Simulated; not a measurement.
# In2O6B2, PBE: a self-consistent calculation at fixed positions

Program: an electronic-structure code (development build), plane waves with its own PAW datasets. The cell is strained, with displaced atoms. It was generated, and needn't be a real material.

## Input

Lengths are in Å, energies in eV and positions fractional. Keys for the starting density, mixing and convergence are left out.

```yaml
crystal:
  lattice:
    - [2.403279, 4.16064, -0.005521]
    - [-2.420779, 4.170744, -0.005589]
    - [-2.414873, 1.386767, 5.133139]
  atoms:
    - { symbol: In, position: [0.993271, 0.985899, 0.979474] }
    - { symbol: In, position: [0.491276, 0.018661, 0.472226] }
    - { symbol: O, position: [0.920461, 0.815096, 0.725174] }
    - { symbol: O, position: [0.236904, 0.246212, 0.738753] }
    - { symbol: O, position: [0.513809, 0.531469, 0.71003] }
    - { symbol: O, position: [0.077409, 0.197012, 0.249907] }
    - { symbol: O, position: [0.768487, 0.805388, 0.256128] }
    - { symbol: O, position: [0.443519, 0.501817, 0.253257] }
    - { symbol: B, position: [0.279122, 0.475582, 0.754876] }
    - { symbol: B, position: [0.783222, 0.456041, 0.258085] }
kpoints:
  mp_grid: { grid: [5, 5, 4], shift: [0.0, 0.5, 0.5] }
magnetization:
  spin_polarized: false
scf:
  occupations: { method: fermi_dirac, width: 0.0342 }
  lower_state_search: "off"
hamiltonian:
  pseudopotentials: { kind: paw }
  xc: pbe
basis:
  ecutwfc: 420
```

## Result

- Free energy: -14914.2969 eV per cell, -1491.4297 eV per atom (its zero depends on the PAW datasets)
- Energy extrapolated to zero smearing: -14914.2969 eV per cell
- Valence electrons: 68
- k-points at the start of the run: 50
- Spin: not polarised

Electrons near each atom are the smooth valence density's integral over a sphere (radii in Å: In 1.40, O 0.95, B 1.15). The spheres may overlap, only waves up to 11 Å⁻¹ are summed, and the values aren't ionic charges.

| Atom | Electrons |
|---|---|
| In 1 | 11.61 |
| In 2 | 12.09 |
| O 3 | 5.79 |
| O 4 | 5.99 |
| O 5 | 5.97 |
| O 6 | 5.94 |
| O 7 | 5.77 |
| O 8 | 5.81 |
| B 9 | 5.60 |
| B 10 | 4.05 |

Long-wave Fourier components of the smooth valence density, as the integral over the cell of the density times exp(-iG·r), in electrons:

| h k l | d, Å | Re | Im |
|---|---|---|---|
| 0 0 1 | 5.135 | -2.95 | -0.62 |
| 0 1 1 | 4.035 | 0.15 | -0.48 |
| 1 1 0 | 4.024 | -1.15 | 3.99 |
| 1 0 0 | 4.021 | 0.16 | -1.45 |
| 0 1 0 | 3.678 | 9.89 | -0.23 |
| 1 0 -1 | 3.667 | 11.8 | -1.19 |
| 1 1 1 | 3.660 | 9.20 | 2.48 |
| 1 1 -1 | 2.832 | 19.0 | -1.82 |
| 0 1 2 | 2.831 | 19.9 | 5.60 |
| 1 0 1 | 2.826 | 19.2 | 1.78 |
| 0 0 2 | 2.567 | -12.8 | 0.77 |
| 0 1 -1 | 2.482 | 1.45 | 1.85 |
| 1 0 -2 | 2.479 | -0.20 | 0.95 |
| 1 1 2 | 2.474 | 1.46 | -2.21 |

This state isn't known to be the ground state.
